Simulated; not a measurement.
# Ni2YbSi2, a composed functional: a self-consistent calculation at fixed positions

Program: an electronic-structure code (development build), plane waves with its own PAW datasets. The cell is a known structure type with other elements put in, at an estimated volume. It was generated, and needn't be a real material.

## Input

Lengths are in Å, energies in eV and positions fractional. Keys for the starting density, mixing and convergence are left out.

```yaml
crystal:
  lattice:
    - [0.0, 4.025352, 0.0]
    - [4.025352, 0.0, 0.0]
    - [2.012676, 2.012676, -4.757234]
  atoms:
    - { symbol: Ni, position: [0.75, 0.25, 0.5], spin: 2.0 }
    - { symbol: Ni, position: [0.25, 0.75, 0.5], spin: 2.0 }
    - { symbol: Yb, position: [0.0, 0.0, 0.0], spin: 1.0 }
    - { symbol: Si, position: [0.375, 0.375, 0.25], spin: 0.0 }
    - { symbol: Si, position: [0.625, 0.625, 0.75], spin: 0.0 }
kpoints:
  mp_grid: { grid: [5, 5, 4], shift: [0, 0, 0] }
magnetization:
  spin_polarized: true
scf:
  occupations: { method: fermi_dirac }
hamiltonian:
  pseudopotentials: { kind: paw }
  xc:
    exchange: pbe
    correlation: pbe
    exx: { coeff: 0.354, omega: 0.326 }
basis:
  ecutwfc: 420
```

## Result

- Free energy: -26744.3857 eV per cell, -5348.8771 eV per atom (its zero depends on the PAW datasets)
- Energy extrapolated to zero smearing: -26744.3684 eV per cell
- Valence electrons: 68
- k-points at the start of the run: 33
- Spin: collinear
- Total spin moment of the cell: about 2.6 μB

Electrons near each atom are the smooth valence density's integral over a sphere (radii in Å: Ni 1.38, Yb 1.40, Si 1.40). The spheres may overlap, only waves up to 11 Å⁻¹ are summed, and the values aren't ionic charges. The spin moments are the program's own, from other spheres that don't overlap.

| Atom | Electrons | Spin moment, μB |
|---|---|---|
| Ni 1 | 17.88 | 0.81 |
| Ni 2 | 17.88 | 0.81 |
| Yb 3 | 21.79 | 1.04 |
| Si 4 | 3.67 | 0.00 |
| Si 5 | 3.67 | 0.00 |

Long-wave Fourier components of the smooth valence density, as its integral over the cell times exp(-iG·r), in electrons:

| h k l | d, Å | Re | Im |
|---|---|---|---|
| 0 0 1 | 4.757 | -12.0 | 0.00 |
| 0 1 0 | 3.707 | 15.6 | 0.00 |
| 0 1 1 | 3.707 | 15.6 | 0.00 |
| 1 0 0 | 3.707 | 15.6 | 0.00 |
| 1 0 1 | 3.707 | 15.6 | 0.00 |
| 1 1 1 | 2.846 | -9.19 | 0.00 |
| 1 -1 0 | 2.846 | -9.18 | 0.00 |
| 0 1 2 | 2.491 | 15.0 | 0.00 |
| 0 1 -1 | 2.491 | 15.0 | 0.00 |
| 1 0 2 | 2.491 | 15.0 | 0.00 |
| 1 0 -1 | 2.491 | 15.0 | 0.00 |
| 1 1 0 | 2.442 | 38.3 | 0.00 |
| 1 1 2 | 2.442 | 38.3 | 0.00 |
| 1 -1 1 | 2.442 | 38.3 | 0.00 |

This state isn't known to be the ground state.
